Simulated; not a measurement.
# Ni2O8Ge2, BLYP +U: a self-consistent calculation at fixed positions

Program: an electronic-structure code (development build), plane waves with its own PAW datasets. The cell is a known structure type with other elements put in, at an estimated volume. It was generated, and needn't be a real material.

## Input

Lengths are in Å, energies in eV and positions fractional. Keys for the starting density, mixing and convergence are left out.

```yaml
crystal:
  lattice:
    - [0.0, 4.71821424, 0.0]
    - [4.71821424, 0.0, 0.0]
    - [2.35910662, 2.35910662, -5.11479242]
  atoms:
    - { symbol: Ni, position: [0.5, 0.5, 0.0] }
    - { symbol: Ni, position: [0.25, 0.75, 0.5] }
    - { symbol: O, position: [0.2548, 0.3486, 0.8356] }
    - { symbol: O, position: [0.0986, 0.1596, 0.3356] }
    - { symbol: O, position: [0.9096, 0.8158, 0.8356] }
    - { symbol: O, position: [0.5658, 0.5048, 0.3356] }
    - { symbol: O, position: [0.4952, 0.9014, 0.6644] }
    - { symbol: O, position: [0.6514, 0.0904, 0.1644] }
    - { symbol: O, position: [0.8404, 0.4342, 0.6644] }
    - { symbol: O, position: [0.1842, 0.7452, 0.1644] }
    - { symbol: Ge, position: [0.0, 0.0, 0.0] }
    - { symbol: Ge, position: [0.75, 0.25, 0.5] }
kpoints:
  mp_grid: { grid: [4, 4, 4], shift: [0.0, 0.0, 0.0] }
magnetization:
  spin_polarized: false
scf:
  occupations: { method: fermi_dirac }
  lower_state_search: "off"
hamiltonian:
  pseudopotentials: { kind: paw }
  xc: blyp
  hubbard:
    projectors: all-electron-ortho-atomic
    sites: [{ species: Ni, l: d, u: 7.42, j: 0.85 }]
basis:
  ecutwfc: 420
```

## Result

- Free energy: -24840.2326 eV per cell, -2070.0194 eV per atom (its zero depends on the PAW datasets)
- Energy extrapolated to zero smearing: -24840.0459 eV per cell
- Valence electrons: 112
- k-points at the start of the run: 14
- Spin: not polarised

Electrons near each atom are the smooth valence density's integral over a sphere (radii in Å: Ni 1.38, O 0.95, Ge 1.40). The spheres may overlap, only waves up to 11 Å⁻¹ are summed, and the values aren't ionic charges.

| Atom | Electrons |
|---|---|
| Ni 1 | 17.55 |
| Ni 2 | 17.55 |
| O 3 | 5.69 |
| O 4 | 5.69 |
| O 5 | 5.69 |
| O 6 | 5.69 |
| O 7 | 5.69 |
| O 8 | 5.69 |
| O 9 | 5.69 |
| O 10 | 5.69 |
| Ge 11 | 15.47 |
| Ge 12 | 15.47 |

Eigenvalues of the Hubbard occupation matrices (for one spin):

- Ni 1 3d: 0.45 0.90 0.90 0.92 1.00
- Ni 2 3d: 0.45 0.90 0.90 0.92 1.00

Long-wave Fourier components of the smooth valence density, as its integral over the cell times exp(-iG·r), in electrons:

| h k l | d, Å | Re | Im |
|---|---|---|---|
| 0 1 1 | 4.284 | -3.82 | -3.82 |
| 1 0 1 | 4.284 | -3.82 | 3.82 |
| 0 1 0 | 4.284 | -3.82 | 3.82 |
| 1 0 0 | 4.284 | -3.82 | -3.82 |
| 1 1 0 | 2.794 | 43.4 | 0.00 |
| 1 1 2 | 2.794 | 43.4 | 0.00 |
| 1 -1 1 | 2.794 | 43.4 | 0.00 |
| 1 -1 -1 | 2.794 | 43.4 | 0.00 |
| 0 1 2 | 2.764 | 1.09 | -1.09 |
| 0 1 -1 | 2.764 | 1.09 | 1.09 |
| 1 0 2 | 2.764 | 1.09 | 1.09 |
| 1 0 -1 | 2.764 | 1.09 | -1.09 |
| 0 0 2 | 2.557 | 27.1 | 0.00 |
| 0 2 1 | 2.359 | 17.7 | 0.00 |

A later search on this cell and these settings reached a state 6.5 meV per atom lower, so the state above isn't the ground state.
